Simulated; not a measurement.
# Nd4Co8, PBE +U: a self-consistent calculation at fixed positions

Program: an electronic-structure code (development build), plane waves with its own PAW datasets. The cell matches entry 1524420 of the Crystallography Open Database, at 0.965 times its volume per atom.

## Input

Lengths are in Å, energies in eV and positions fractional. Keys for the starting density, mixing and convergence are left out.

```yaml
crystal:
  lattice:
    - [0.0, 3.60695492, 3.60695492]
    - [7.21390984, 0.0, 7.21390984]
    - [3.60695492, 3.60695492, 0.0]
  atoms:
    - { symbol: Nd, position: [0.0, 0.0, 0.0], spin: 3.0 }
    - { symbol: Nd, position: [0.0, 0.5, 0.0], spin: 3.0 }
    - { symbol: Nd, position: [0.25, 0.125, 0.25], spin: 3.0 }
    - { symbol: Nd, position: [0.25, 0.625, 0.25], spin: 3.0 }
    - { symbol: Co, position: [0.625, 0.3125, 0.625], spin: 3.0 }
    - { symbol: Co, position: [0.625, 0.8125, 0.625], spin: 3.0 }
    - { symbol: Co, position: [0.125, 0.3125, 0.625], spin: 3.0 }
    - { symbol: Co, position: [0.125, 0.8125, 0.625], spin: 3.0 }
    - { symbol: Co, position: [0.625, 0.3125, 0.125], spin: 3.0 }
    - { symbol: Co, position: [0.625, 0.8125, 0.125], spin: 3.0 }
    - { symbol: Co, position: [0.625, 0.0625, 0.625], spin: 3.0 }
    - { symbol: Co, position: [0.625, 0.5625, 0.625], spin: 3.0 }
kpoints:
  mp_grid: { grid: [4, 2, 4], shift: [0.0, 0.5, 0.0] }
magnetization:
  spin_polarized: true
scf:
  occupations: { method: fermi_dirac }
hamiltonian:
  pseudopotentials: { kind: paw }
  xc: pbe
  hubbard:
    projectors: all-electron-ortho-atomic
    sites:
      - { species: Co, l: d, u_eff: 3.33 }
      - { species: Nd, l: f, u_eff: 6.62 }
basis:
  ecutwfc: 420
```

## Result

- Free energy: -70312.8518 eV per cell, -5859.4043 eV per atom (its zero depends on the PAW datasets)
- Energy extrapolated to zero smearing: -70312.7136 eV per cell
- Valence electrons: 192
- k-points at the start of the run: 16 (the crystal's symmetry wasn't imposed)
- Spin: collinear
- Total spin moment of the cell: about 4.5 μB

Electrons near each atom are the smooth valence density's integral over a sphere (radii in Å: Nd 1.40, Co 1.39). The spheres may overlap, only waves up to 11 Å⁻¹ are summed, and the values aren't ionic charges. The spin moments are the program's own, from other spheres that don't overlap.

| Atom | Electrons | Spin moment, μB |
|---|---|---|
| Nd 1 | 11.72 | 3.34 |
| Nd 2 | 11.72 | 3.34 |
| Nd 3 | 11.72 | 3.34 |
| Nd 4 | 11.72 | 3.34 |
| Co 5 | 16.78 | -1.38 |
| Co 6 | 16.78 | -1.38 |
| Co 7 | 16.78 | -1.38 |
| Co 8 | 16.78 | -1.38 |
| Co 9 | 16.78 | -1.38 |
| Co 10 | 16.78 | -1.38 |
| Co 11 | 16.78 | -1.41 |
| Co 12 | 16.78 | -1.41 |

Long-wave Fourier components of the smooth valence density, as its integral over the cell times exp(-iG·r), in electrons:

| h k l | d, Å | Re | Im |
|---|---|---|---|
| 0 0 1 | 4.165 | -22.6 | 22.6 |
| 0 2 0 | 4.165 | -22.6 | 22.6 |
| 1 0 0 | 4.165 | -22.6 | 22.6 |
| 1 2 1 | 4.165 | -22.6 | -22.6 |
| 0 2 -1 | 2.550 | 20.4 | 0.00 |
| 1 0 -1 | 2.550 | 20.4 | 0.00 |
| 1 2 2 | 2.550 | 20.4 | 0.00 |
| 1 4 1 | 2.550 | 20.4 | 0.00 |
| 1 -2 0 | 2.550 | 20.4 | 0.00 |
| 2 2 1 | 2.550 | 20.4 | 0.00 |
| 0 2 2 | 2.175 | 36.6 | 36.6 |
| 0 4 1 | 2.175 | 36.6 | 36.6 |
| 1 0 2 | 2.175 | 36.6 | 36.6 |
| 1 2 -1 | 2.175 | 36.6 | -36.6 |

This state isn't known to be the ground state. An open f shell has many self-consistent states, and a run often ends in a higher one.
